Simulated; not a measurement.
# AlCu2Mn, r2SCAN: a self-consistent calculation at fixed positions

Program: an electronic-structure code (development build), plane waves with its own PAW datasets. The cell is strained, with displaced atoms. It was generated, and needn't be a real material.

## Input

Lengths are in Å, energies in eV and positions fractional. Keys for the starting density, mixing and convergence are left out.

```yaml
crystal:
  lattice:
    - [0.048495, 3.117927, 2.993991]
    - [3.049406, 0.022805, 3.01968]
    - [3.020695, 3.114905, 0.051516]
  atoms:
    - { symbol: Al, position: [0.030259, 0.951978, 0.067046] }
    - { symbol: Cu, position: [0.191597, 0.24732, 0.223124] }
    - { symbol: Cu, position: [0.822572, 0.687029, 0.715634] }
    - { symbol: Mn, position: [0.565659, 0.418232, 0.58943] }
kpoints:
  mp_grid: { grid: [5, 5, 5], shift: [0.0, 0.0, 0.0] }
magnetization:
  spin_polarized: false
scf:
  occupations: { method: cold, width: 0.0107 }
  lower_state_search: "off"
hamiltonian:
  pseudopotentials: { kind: paw }
  xc: r2scan
basis:
  ecutwfc: 500
```

## Result

- Free energy: -17703.9140 eV per cell, -4425.9785 eV per atom (its zero depends on the PAW datasets)
- Energy extrapolated to zero smearing: -17703.9140 eV per cell
- Valence electrons: 56
- k-points at the start of the run: 63
- Spin: not polarised

Electrons near each atom are the smooth valence density's integral over a sphere (radii in Å: Al 1.40, Cu 1.40, Mn 1.40). The spheres may overlap, only waves up to 11 Å⁻¹ are summed, and the values aren't ionic charges.

| Atom | Electrons |
|---|---|
| Al 1 | 2.30 |
| Cu 2 | 19.00 |
| Cu 3 | 18.82 |
| Mn 4 | 14.60 |

Long-wave Fourier components of the smooth valence density, as its integral over the cell times exp(-iG·r), in electrons:

| h k l | d, Å | Re | Im |
|---|---|---|---|
| 1 1 1 | 3.548 | -15.2 | 2.68 |
| 0 1 0 | 3.513 | -14.8 | -6.56 |
| 1 0 0 | 3.471 | 2.87 | 3.88 |
| 0 0 1 | 3.466 | -9.51 | 5.57 |
| 1 0 1 | 3.105 | -20.7 | -13.3 |
| 0 1 1 | 3.010 | -15.4 | -11.7 |
| 1 1 0 | 2.980 | -17.2 | -3.47 |
| 1 1 2 | 2.168 | 24.3 | 5.54 |
| 2 1 1 | 2.159 | 23.8 | -0.13 |
| 1 -1 0 | 2.154 | 23.9 | -11.3 |
| 1 2 1 | 2.146 | 28.1 | 13.1 |
| 0 1 -1 | 2.141 | 27.2 | 7.25 |
| 1 0 -1 | 2.091 | 28.2 | -3.86 |
| 2 1 2 | 1.872 | 9.35 | 12.8 |

This state isn't known to be the ground state.
